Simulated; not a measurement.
# Cr4Y4, r2SCAN: a self-consistent calculation at fixed positions

Program: an electronic-structure code (development build), plane waves with its own PAW datasets. The cell is a known structure type with other elements put in, at an estimated volume. It was generated, and needn't be a real material.

## Input

Lengths are in Å, energies in eV and positions fractional. Keys for the starting density, mixing and convergence are left out.

```yaml
crystal:
  lattice:
    - [5.241651, 0.0, 0.0]
    - [0.0, 5.241651, 0.0]
    - [0.0, 0.0, 5.241651]
  atoms:
    - { symbol: Cr, position: [0.84, 0.84, 0.84] }
    - { symbol: Cr, position: [0.66, 0.16, 0.34] }
    - { symbol: Cr, position: [0.34, 0.66, 0.16] }
    - { symbol: Cr, position: [0.16, 0.34, 0.66] }
    - { symbol: "Y", position: [0.14, 0.14, 0.14] }
    - { symbol: "Y", position: [0.36, 0.86, 0.64] }
    - { symbol: "Y", position: [0.64, 0.36, 0.86] }
    - { symbol: "Y", position: [0.86, 0.64, 0.36] }
kpoints:
  mp_grid: { grid: [4, 4, 4], shift: [0.0, 0.0, 0.0] }
magnetization:
  spin_polarized: false
scf:
  occupations: { method: cold, width: 0.0139 }
  lower_state_search: "off"
hamiltonian:
  pseudopotentials: { kind: paw }
  xc: r2scan
basis:
  ecutwfc: 500
```

## Result

- Free energy: -28958.0764 eV per cell, -3619.7596 eV per atom (its zero depends on the PAW datasets)
- Energy extrapolated to zero smearing: -28958.0761 eV per cell
- Valence electrons: 100
- k-points at the start of the run: 11
- Spin: not polarised

Electrons near each atom are the smooth valence density's integral over a sphere (radii in Å: Cr 1.40, Y 1.40). The spheres may overlap, only waves up to 11 Å⁻¹ are summed, and the values aren't ionic charges.

| Atom | Electrons |
|---|---|
| Cr 1 | 13.38 |
| Cr 2 | 13.38 |
| Cr 3 | 13.38 |
| Cr 4 | 13.38 |
| Y 5 | 9.34 |
| Y 6 | 9.34 |
| Y 7 | 9.34 |
| Y 8 | 9.34 |

Long-wave Fourier components of the smooth valence density, as its integral over the cell times exp(-iG·r), in electrons:

| h k l | d, Å | Re | Im |
|---|---|---|---|
| 0 1 1 | 3.706 | 0.00 | 6.33 |
| 0 1 -1 | 3.706 | 0.00 | 6.33 |
| 1 0 1 | 3.706 | 0.00 | 6.33 |
| 1 0 -1 | 3.706 | 0.00 | -6.33 |
| 1 1 0 | 3.706 | 0.00 | 6.33 |
| 1 -1 0 | 3.706 | 0.00 | 6.33 |
| 1 1 1 | 3.026 | 11.4 | -13.0 |
| 1 1 -1 | 3.026 | 11.4 | 13.0 |
| 1 -1 1 | 3.026 | 11.4 | 13.0 |
| 1 -1 -1 | 3.026 | 11.4 | -13.0 |
| 0 0 2 | 2.621 | -17.8 | 0.00 |
| 0 2 0 | 2.621 | -17.8 | 0.00 |
| 2 0 0 | 2.621 | -17.8 | 0.00 |
| 0 1 2 | 2.344 | 0.00 | 5.42 |

This state isn't known to be the ground state.
